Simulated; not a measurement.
# Ru2F6, PBEsol: a self-consistent calculation at fixed positions

Program: an electronic-structure code (development build), plane waves with its own PAW datasets. The cell is strained, with displaced atoms. It was generated, and needn't be a real material.

## Input

Lengths are in Å, energies in eV and positions fractional. Keys for the starting density, mixing and convergence are left out.

```yaml
crystal:
  lattice:
    - [0.018155, -2.846097, 4.154633]
    - [2.297779, -1.613845, -4.122755]
    - [3.204881, 1.619514, 4.150532]
  atoms:
    - { symbol: Ru, position: [0.017986, 0.001854, 0.995266], spin: 2, spin_axis: [1.0, 0.0, 0.0] }
    - { symbol: Ru, position: [0.460226, 0.475288, 0.487276], spin: 2, spin_axis: [-0.5, 0.86602, 0.0] }
    - { symbol: F, position: [0.403777, 0.902269, 0.729863] }
    - { symbol: F, position: [0.111646, 0.271637, 0.760499] }
    - { symbol: F, position: [0.755856, 0.59562, 0.727753] }
    - { symbol: F, position: [0.574204, 0.096941, 0.264429] }
    - { symbol: F, position: [0.896393, 0.745617, 0.263425] }
    - { symbol: F, position: [0.231774, 0.393645, 0.278946] }
kpoints:
  mp_grid: { grid: [4, 4, 4], shift: [0.5, 0.5, 0.5] }
magnetization:
  noncollinear: true
  spin_orbit: false
scf:
  occupations: { method: fermi_dirac }
hamiltonian:
  pseudopotentials: { kind: paw }
  xc: pbesol
basis:
  ecutwfc: 420
```

## Result

- Free energy: -16430.2220 eV per cell, -2053.7777 eV per atom (its zero depends on the PAW datasets)
- Energy extrapolated to zero smearing: -16430.1422 eV per cell
- Valence electrons: 74
- k-points at the start of the run: 32
- Spin: spinor wavefunctions
- Total spin moment of the cell: about (0.3, 1.9, 0.0) μB

Electrons near each atom are the smooth valence density's integral over a sphere (radii in Å: Ru 1.40, F 0.96). The spheres may overlap, only waves up to 11 Å⁻¹ are summed, and the values aren't ionic charges. The spin moments are the program's own, under a smooth weight round each atom that overlaps its neighbours', so an atom can show some of a neighbour's spin and they needn't add up to the total.

| Atom | Electrons | Spin moment (x, y, z), μB |
|---|---|---|
| Ru 1 | 15.11 | 0.09, 0.55, 0.00 |
| Ru 2 | 15.87 | 0.13, 0.75, 0.00 |
| F 3 | 6.70 | 0.02, 0.11, 0.00 |
| F 4 | 6.74 | 0.03, 0.16, 0.00 |
| F 5 | 6.66 | 0.01, 0.08, 0.00 |
| F 6 | 6.69 | 0.02, 0.10, 0.00 |
| F 7 | 6.67 | 0.02, 0.10, 0.00 |
| F 8 | 6.81 | 0.04, 0.20, 0.00 |

Long-wave Fourier components of the smooth valence density, as its integral over the cell times exp(-iG·r), in electrons:

| h k l | d, Å | Re | Im |
|---|---|---|---|
| 0 0 1 | 4.667 | -3.43 | -0.56 |
| 1 0 0 | 4.163 | 0.29 | -5.09 |
| 0 1 0 | 4.142 | -0.62 | -2.15 |
| 1 -1 1 | 4.142 | -0.42 | -2.47 |
| 1 0 1 | 3.716 | 24.1 | 2.31 |
| 1 -1 0 | 3.688 | 23.0 | -0.72 |
| 0 1 -1 | 3.670 | 24.2 | 0.55 |
| 0 1 1 | 2.730 | 15.9 | 0.63 |
| 1 0 -1 | 2.724 | 16.4 | 0.27 |
| 1 -1 2 | 2.723 | 13.8 | 3.87 |
| 2 -1 1 | 2.518 | 1.24 | 1.11 |
| 1 1 0 | 2.513 | -1.67 | 1.93 |
| 1 -2 1 | 2.494 | 3.83 | -0.69 |
| 1 0 2 | 2.364 | 2.39 | -1.45 |

This state isn't known to be the ground state.
